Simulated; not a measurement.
# Co2Er2Pt4, PBE: a self-consistent calculation at fixed positions

Program: an electronic-structure code (development build), plane waves with its own PAW datasets. The cell is a known structure type with other elements put in, at an estimated volume. It was generated, and needn't be a real material.

## Input

Lengths are in Å, energies in eV and positions fractional. Keys for the starting density, mixing and convergence are left out.

```yaml
crystal:
  lattice:
    - [2.10401823, 3.64426492, 0.0]
    - [-2.10401823, 3.64426492, 0.0]
    - [0.0, 0.0, 8.36274829]
  atoms:
    - { symbol: Co, position: [0.0, 0.0, 0.0], spin: 3.0 }
    - { symbol: Co, position: [0.0, 0.0, 0.5], spin: 3.0 }
    - { symbol: Er, position: [0.3333, 0.3334, 0.25], spin: 3.0 }
    - { symbol: Er, position: [0.6666, 0.6667, 0.75], spin: 3.0 }
    - { symbol: Pt, position: [0.3333, 0.3334, 0.59] }
    - { symbol: Pt, position: [0.6666, 0.6667, 0.09] }
    - { symbol: Pt, position: [0.3333, 0.3334, 0.91] }
    - { symbol: Pt, position: [0.6667, 0.6667, 0.41] }
kpoints:
  mp_grid: { grid: [5, 5, 2], shift: [0.0, 0.0, 0.0] }
magnetization:
  spin_polarized: true
scf:
  occupations: { method: fermi_dirac, width: 0.149 }
hamiltonian:
  pseudopotentials: { kind: paw }
  xc: pbe
basis:
  ecutwfc: 420
```

## Result

- Free energy: -84521.9475 eV per cell, -10565.2434 eV per atom (its zero depends on the PAW datasets)
- Energy extrapolated to zero smearing: -84521.4712 eV per cell
- Valence electrons: 150
- k-points at the start of the run: 26
- Spin: collinear
- Total spin moment of the cell: about 9.8 μB

Electrons near each atom are the smooth valence density's integral over a sphere (radii in Å: Co 1.39, Er 1.40, Pt 1.40). The spheres may overlap, only waves up to 11 Å⁻¹ are summed, and the values aren't ionic charges. The spin moments are the program's own, from other spheres that don't overlap.

| Atom | Electrons | Spin moment, μB |
|---|---|---|
| Co 1 | 16.85 | 1.78 |
| Co 2 | 16.85 | 1.78 |
| Er 3 | 20.25 | 2.71 |
| Er 4 | 20.25 | 2.71 |
| Pt 5 | 17.33 | 0.21 |
| Pt 6 | 17.33 | 0.21 |
| Pt 7 | 17.33 | 0.21 |
| Pt 8 | 17.33 | 0.21 |

Long-wave Fourier components of the smooth valence density, as its integral over the cell times exp(-iG·r), in electrons:

| h k l | d, Å | Re | Im |
|---|---|---|---|
| 0 0 2 | 4.181 | 17.5 | 0.00 |
| 0 1 0 | 3.644 | -14.1 | 0.01 |
| 1 0 0 | 3.644 | -14.1 | -0.01 |
| 1 1 0 | 3.644 | -14.1 | 0.00 |
| 0 1 1 | 3.341 | -4.67 | 0.00 |
| 0 1 -1 | 3.341 | 4.67 | 0.00 |
| 1 0 1 | 3.341 | -4.68 | -0.01 |
| 1 0 -1 | 3.341 | 4.67 | 0.00 |
| 1 1 1 | 3.341 | 4.68 | 0.00 |
| 1 1 -1 | 3.341 | -4.67 | -0.01 |
| 0 1 2 | 2.747 | 29.1 | 0.00 |
| 0 1 -2 | 2.747 | 29.1 | 0.00 |
| 1 0 2 | 2.747 | 29.1 | 0.01 |
| 1 0 -2 | 2.747 | 29.1 | 0.00 |

This state isn't known to be the ground state. An open f shell has many self-consistent states, and a run often ends in a higher one.
